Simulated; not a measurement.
# W2Cu2O8, PBE: a self-consistent calculation at fixed positions

Program: an electronic-structure code (development build), plane waves with its own PAW datasets. The cell matches entry 4000808 of the Crystallography Open Database, at 1.015 times its volume per atom.

## Input

Lengths are in Å, energies in eV and positions fractional. Keys for the starting density, mixing and convergence are left out.

```yaml
crystal:
  lattice:
    - [4.717869, 0.0, 0.0]
    - [0.721306, 5.815851, 0.0]
    - [-0.20433, -0.115962, 4.894113]
  atoms:
    - { symbol: W, position: [0.02109, 0.17346, 0.25401] }
    - { symbol: W, position: [0.97891, 0.82654, 0.74599] }
    - { symbol: Cu, position: [0.4956, 0.6596, 0.2456] }
    - { symbol: Cu, position: [0.5044, 0.3404, 0.7544] }
    - { symbol: O, position: [0.251, 0.3543, 0.426] }
    - { symbol: O, position: [0.749, 0.6457, 0.574] }
    - { symbol: O, position: [0.217, 0.8825, 0.43] }
    - { symbol: O, position: [0.783, 0.1175, 0.57] }
    - { symbol: O, position: [0.734, 0.3803, 0.096] }
    - { symbol: O, position: [0.266, 0.6197, 0.904] }
    - { symbol: O, position: [0.783, 0.9075, 0.053] }
    - { symbol: O, position: [0.217, 0.0925, 0.947] }
kpoints:
  mp_grid: { grid: [4, 3, 4], shift: [0.0, 0.0, 0.5] }
magnetization:
  spin_polarized: false
scf:
  occupations: { method: fermi_dirac }
  lower_state_search: "off"
hamiltonian:
  pseudopotentials: { kind: paw }
  xc: pbe
basis:
  ecutwfc: 420
```

## Result

- Free energy: -38558.4980 eV per cell, -3213.2082 eV per atom (its zero depends on the PAW datasets)
- Energy extrapolated to zero smearing: -38558.4084 eV per cell
- Valence electrons: 114
- k-points at the start of the run: 24
- Spin: not polarised

Electrons near each atom are the smooth valence density's integral over a sphere (radii in Å: W 1.40, Cu 1.40, O 0.95). The spheres may overlap, only waves up to 11 Å⁻¹ are summed, and the values aren't ionic charges.

| Atom | Electrons |
|---|---|
| W 1 | 13.59 |
| W 2 | 13.59 |
| Cu 3 | 18.82 |
| Cu 4 | 18.82 |
| O 5 | 5.76 |
| O 6 | 5.76 |
| O 7 | 5.76 |
| O 8 | 5.76 |
| O 9 | 5.74 |
| O 10 | 5.74 |
| O 11 | 5.77 |
| O 12 | 5.77 |

Long-wave Fourier components of the smooth valence density, as its integral over the cell times exp(-iG·r), in electrons:

| h k l | d, Å | Re | Im |
|---|---|---|---|
| 0 1 0 | 5.814 | -5.60 | 0.00 |
| 0 0 1 | 4.894 | 0.10 | 0.00 |
| 1 0 0 | 4.678 | -9.94 | 0.00 |
| 1 1 0 | 3.884 | 28.0 | 0.00 |
| 0 1 -1 | 3.789 | -8.17 | 0.00 |
| 0 1 1 | 3.701 | 8.21 | 0.00 |
| 1 0 -1 | 3.449 | 0.96 | 0.00 |
| 1 -1 0 | 3.445 | 28.8 | 0.00 |
| 1 0 1 | 3.319 | -4.63 | 0.00 |
| 1 1 -1 | 3.116 | 41.0 | 0.00 |
| 1 1 1 | 2.974 | -34.9 | 0.00 |
| 0 2 0 | 2.907 | -17.3 | 0.00 |
| 1 -1 -1 | 2.837 | -32.8 | 0.00 |
| 1 -1 1 | 2.799 | 31.5 | 0.00 |

This state isn't known to be the ground state.
